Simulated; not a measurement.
# Sr7N2CCu3Br3O6, PBEsol: a self-consistent calculation at fixed positions

Program: an electronic-structure code (development build), plane waves with its own PAW datasets. The cell is a stack of two films. It was generated, and needn't be a real material.

## Input

Lengths are in Å, energies in eV and positions fractional. Keys for the starting density, mixing and convergence are left out.

```yaml
crystal:
  lattice:
    - [4.116014, 0.007787, -0.012335]
    - [2.064748, 3.536927, -0.002061]
    - [-0.10572, 0.040643, 35.207214]
  atoms:
    - { symbol: Sr, position: [0.419557, 0.700501, 0.05257] }
    - { symbol: "N", position: [0.101082, 0.344373, 0.017906] }
    - { symbol: "N", position: [0.782147, 0.017533, 0.089682] }
    - { symbol: C, position: [0.773867, 0.03436, 0.123715] }
    - { symbol: Sr, position: [0.885097, 0.734619, 0.255788] }
    - { symbol: Sr, position: [0.556836, 0.389722, 0.538246] }
    - { symbol: Sr, position: [0.190403, 0.062917, 0.820596] }
    - { symbol: Sr, position: [0.23222, 0.031541, 0.405515] }
    - { symbol: Sr, position: [0.860291, 0.750765, 0.684655] }
    - { symbol: Sr, position: [0.529229, 0.391166, 0.96627] }
    - { symbol: Cu, position: [0.540258, 0.430026, 0.329741] }
    - { symbol: Cu, position: [0.194134, 0.080716, 0.611242] }
    - { symbol: Cu, position: [0.899861, 0.719461, 0.888689] }
    - { symbol: Br, position: [0.219685, 0.028568, 0.194615] }
    - { symbol: Br, position: [0.899991, 0.713895, 0.468843] }
    - { symbol: Br, position: [0.579966, 0.391378, 0.753254] }
    - { symbol: O, position: [0.557628, 0.422904, 0.279375] }
    - { symbol: O, position: [0.232279, 0.061883, 0.553613] }
    - { symbol: O, position: [0.872278, 0.736199, 0.838864] }
    - { symbol: O, position: [0.571808, 0.401953, 0.383873] }
    - { symbol: O, position: [0.20393, 0.081617, 0.666613] }
    - { symbol: O, position: [0.878479, 0.740155, 0.94691] }
kpoints:
  mp_grid: { grid: [5, 5, 1], shift: [0.0, 0.0, 0.0] }
magnetization:
  spin_polarized: false
scf:
  occupations: { method: fermi_dirac }
  lower_state_search: "off"
hamiltonian:
  pseudopotentials: { kind: paw }
  xc: pbesol
basis:
  ecutwfc: 420
```

## Result

- Free energy: -56806.9775 eV per cell, -2582.1353 eV per atom (its zero depends on the PAW datasets)
- Energy extrapolated to zero smearing: -56806.7833 eV per cell
- Valence electrons: 198
- k-points at the start of the run: 13
- Spin: not polarised

Electrons near each atom are the smooth valence density's integral over a sphere (radii in Å: Sr 1.40, N 1.02, C 1.06, Cu 1.40, Br 1.40, O 0.95). The spheres may overlap, only waves up to 11 Å⁻¹ are summed, and the values aren't ionic charges.

| Atom | Electrons |
|---|---|
| Sr 1 | 8.05 |
| N 2 | 4.47 |
| N 3 | 5.29 |
| C 4 | 4.27 |
| Sr 5 | 8.05 |
| Sr 6 | 8.08 |
| Sr 7 | 8.08 |
| Sr 8 | 8.08 |
| Sr 9 | 8.08 |
| Sr 10 | 8.14 |
| Cu 11 | 18.95 |
| Cu 12 | 18.45 |
| Cu 13 | 18.85 |
| Br 14 | 5.98 |
| Br 15 | 6.11 |
| Br 16 | 6.09 |
| O 17 | 5.63 |
| O 18 | 5.58 |
| O 19 | 5.68 |
| O 20 | 5.60 |
| O 21 | 5.59 |
| O 22 | 5.54 |

Long-wave Fourier components of the smooth valence density, as its integral over the cell times exp(-iG·r), in electrons:

| h k l | d, Å | Re | Im |
|---|---|---|---|
| 0 0 1 | 35.207 | -5.59 | 8.92 |
| 0 0 2 | 17.603 | 2.75 | 16.7 |
| 0 0 3 | 11.736 | 23.2 | 26.8 |
| 0 0 4 | 8.802 | -24.7 | -18.6 |
| 0 0 5 | 7.041 | -4.35 | -8.86 |
| 0 0 6 | 5.868 | -0.96 | -6.70 |
| 0 0 7 | 5.029 | -0.65 | -1.70 |
| 0 0 8 | 4.401 | -3.34 | 2.36 |
| 0 0 9 | 3.912 | 1.54 | 7.78 |
| 1 1 0 | 3.562 | 5.96 | -2.42 |
| 1 0 0 | 3.551 | 2.40 | 1.63 |
| 1 1 -1 | 3.546 | -24.7 | 59.1 |
| 1 1 1 | 3.543 | -6.97 | -4.29 |
| 1 0 -1 | 3.535 | 5.82 | -8.89 |

This state isn't known to be the ground state.
